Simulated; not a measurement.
# GdPbPd, r2SCAN: a self-consistent calculation at fixed positions

Program: an electronic-structure code (development build), plane waves with its own PAW datasets. The cell is a known structure type with other elements put in, at an estimated volume. It was generated, and needn't be a real material.

## Input

Lengths are in Å, energies in eV and positions fractional. Keys for the starting density, mixing and convergence are left out.

```yaml
crystal:
  lattice:
    - [0.0, 3.313365, 3.313365]
    - [3.313365, 0.0, 3.313365]
    - [3.313365, 3.313365, 0.0]
  atoms:
    - { symbol: Gd, position: [0.5, 0.5, 0.5] }
    - { symbol: Pb, position: [0.0, 0.0, 0.0] }
    - { symbol: Pd, position: [0.25, 0.25, 0.25] }
kpoints:
  mp_grid: { grid: [5, 5, 5], shift: [0.0, 0.0, 0.0] }
magnetization:
  spin_polarized: false
scf:
  occupations: { method: fermi_dirac, width: 0.0197 }
  lower_state_search: standard
hamiltonian:
  pseudopotentials: { kind: paw }
  xc: r2scan
basis:
  ecutwfc: 500
```

## Result

- Free energy: -28246.8035 eV per cell, -9415.6012 eV per atom (its zero depends on the PAW datasets)
- Energy extrapolated to zero smearing: -28246.7990 eV per cell
- Valence electrons: 50
- k-points at the start of the run: 63 (the crystal's symmetry wasn't imposed)
- Spin: not polarised

Electrons near each atom are the smooth valence density's integral over a sphere (radii in Å: Gd 1.40, Pb 1.40, Pd 1.40). The spheres may overlap, only waves up to 11 Å⁻¹ are summed, and the values aren't ionic charges.

| Atom | Electrons |
|---|---|
| Gd 1 | 15.91 |
| Pb 2 | 12.21 |
| Pd 3 | 17.49 |

Long-wave Fourier components of the smooth valence density, as the integral over the cell of the density times exp(-iG·r), in electrons:

| h k l | d, Å | Re | Im |
|---|---|---|---|
| 0 1 0 | 3.826 | -3.22 | -13.7 |
| 1 0 0 | 3.826 | -3.22 | -13.7 |
| 0 0 1 | 3.826 | -3.22 | -13.7 |
| 1 1 1 | 3.826 | -3.22 | 13.7 |
| 1 1 0 | 3.313 | 7.06 | 0.00 |
| 0 1 1 | 3.313 | 7.06 | 0.00 |
| 1 0 1 | 3.313 | 7.06 | 0.00 |
| 1 -1 0 | 2.343 | 22.8 | 0.00 |
| 0 1 -1 | 2.343 | 22.8 | 0.00 |
| 1 0 -1 | 2.343 | 22.8 | 0.00 |
| 1 2 1 | 2.343 | 22.8 | 0.00 |
| 2 1 1 | 2.343 | 22.8 | 0.00 |
| 1 1 2 | 2.343 | 22.8 | 0.00 |
| 1 -1 1 | 1.998 | -2.41 | -7.32 |

This state isn't known to be the ground state. Spin polarisation was switched off, and a magnetic state may lie much lower.
